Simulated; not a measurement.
# CuSr7F16, PBE: a self-consistent calculation at fixed positions

Program: an electronic-structure code (development build), plane waves with its own PAW datasets. The cell is a crystal's, with a point defect. It was generated, and needn't be a real material.

## Input

Lengths are in Å, energies in eV and positions fractional. Keys for the starting density, mixing and convergence are left out.

```yaml
crystal:
  lattice:
    - [0.0, 5.84365598, 5.84365598]
    - [5.84365598, 0.0, 5.84365598]
    - [5.84365598, 5.84365598, 0.0]
  atoms:
    - { symbol: Cu, position: [0.0, 0.0, 0.0], spin: 1.0 }
    - { symbol: Sr, position: [0.0, 0.0, 0.5] }
    - { symbol: Sr, position: [0.0, 0.5, 0.0] }
    - { symbol: Sr, position: [0.0, 0.5, 0.5] }
    - { symbol: Sr, position: [0.5, 0.0, 0.0] }
    - { symbol: Sr, position: [0.5, 0.0, 0.5] }
    - { symbol: Sr, position: [0.5, 0.5, 0.0] }
    - { symbol: Sr, position: [0.5, 0.5, 0.5] }
    - { symbol: F, position: [0.125175485, 0.125175485, 0.125175485] }
    - { symbol: F, position: [0.125175485, 0.125175485, 0.624473546] }
    - { symbol: F, position: [0.125175485, 0.624473546, 0.125175485] }
    - { symbol: F, position: [0.125, 0.625, 0.625] }
    - { symbol: F, position: [0.624473546, 0.125175485, 0.125175485] }
    - { symbol: F, position: [0.625, 0.125, 0.625] }
    - { symbol: F, position: [0.625, 0.625, 0.125] }
    - { symbol: F, position: [0.625, 0.625, 0.625] }
    - { symbol: F, position: [0.375, 0.375, 0.375] }
    - { symbol: F, position: [0.375, 0.375, 0.875] }
    - { symbol: F, position: [0.375, 0.875, 0.375] }
    - { symbol: F, position: [0.375526454, 0.874824515, 0.874824515] }
    - { symbol: F, position: [0.875, 0.375, 0.375] }
    - { symbol: F, position: [0.874824515, 0.375526454, 0.874824515] }
    - { symbol: F, position: [0.874824515, 0.874824515, 0.375526454] }
    - { symbol: F, position: [0.874824515, 0.874824515, 0.874824515] }
kpoints:
  mp_grid: { grid: [3, 3, 3], shift: [0.0, 0.0, 0.0] }
magnetization:
  spin_polarized: true
scf:
  occupations: { method: fermi_dirac, width: 0.0102 }
hamiltonian:
  pseudopotentials: { kind: paw }
  xc: pbe
basis:
  ecutwfc: 420
```

## Result

- Free energy: -44409.0124 eV per cell, -1850.3755 eV per atom (its zero depends on the PAW datasets)
- Energy extrapolated to zero smearing: -44409.0045 eV per cell
- Valence electrons: 201
- k-points at the start of the run: 4
- Spin: collinear

Electrons near each atom are the smooth valence density's integral over a sphere (radii in Å: Cu 1.40, Sr 1.40, F 0.96). The spheres may overlap, only waves up to 11 Å⁻¹ are summed, and the values aren't ionic charges. The spin moments are the program's own, from other spheres that don't overlap.

| Atom | Electrons | Spin moment, μB |
|---|---|---|
| Cu 1 | 17.48 | 0.63 |
| Sr 2 | 8.05 | 0.00 |
| Sr 3 | 8.05 | 0.00 |
| Sr 4 | 8.05 | 0.00 |
| Sr 5 | 8.05 | 0.00 |
| Sr 6 | 8.05 | 0.00 |
| Sr 7 | 8.05 | 0.00 |
| Sr 8 | 8.05 | 0.00 |
| F 9 | 6.68 | 0.04 |
| F 10 | 6.68 | 0.04 |
| F 11 | 6.68 | 0.04 |
| F 12 | 6.72 | 0.00 |
| F 13 | 6.68 | 0.04 |
| F 14 | 6.72 | 0.00 |
| F 15 | 6.72 | 0.00 |
| F 16 | 6.72 | 0.00 |
| F 17 | 6.72 | 0.00 |
| F 18 | 6.72 | 0.00 |
| F 19 | 6.72 | 0.00 |
| F 20 | 6.68 | 0.04 |
| F 21 | 6.72 | 0.00 |
| F 22 | 6.68 | 0.04 |
| F 23 | 6.68 | 0.04 |
| F 24 | 6.68 | 0.04 |

Long-wave Fourier components of the smooth valence density, as its integral over the cell times exp(-iG·r), in electrons:

| h k l | d, Å | Re | Im |
|---|---|---|---|
| 0 0 1 | 6.748 | 9.37 | 0.00 |
| 0 1 0 | 6.748 | 9.37 | 0.00 |
| 1 0 0 | 6.748 | 9.37 | 0.00 |
| 1 1 1 | 6.748 | 9.37 | 0.00 |
| 0 1 1 | 5.844 | 9.45 | 0.00 |
| 1 0 1 | 5.844 | 9.45 | 0.00 |
| 1 1 0 | 5.844 | 9.45 | 0.00 |
| 0 1 -1 | 4.132 | 9.66 | 0.00 |
| 1 0 -1 | 4.132 | 9.66 | 0.00 |
| 1 1 2 | 4.132 | 9.66 | 0.00 |
| 1 2 1 | 4.132 | 9.66 | 0.00 |
| 1 -1 0 | 4.132 | 9.66 | 0.00 |
| 2 1 1 | 4.132 | 9.66 | 0.00 |
| 0 1 2 | 3.524 | 9.75 | 0.00 |

This state isn't known to be the ground state.
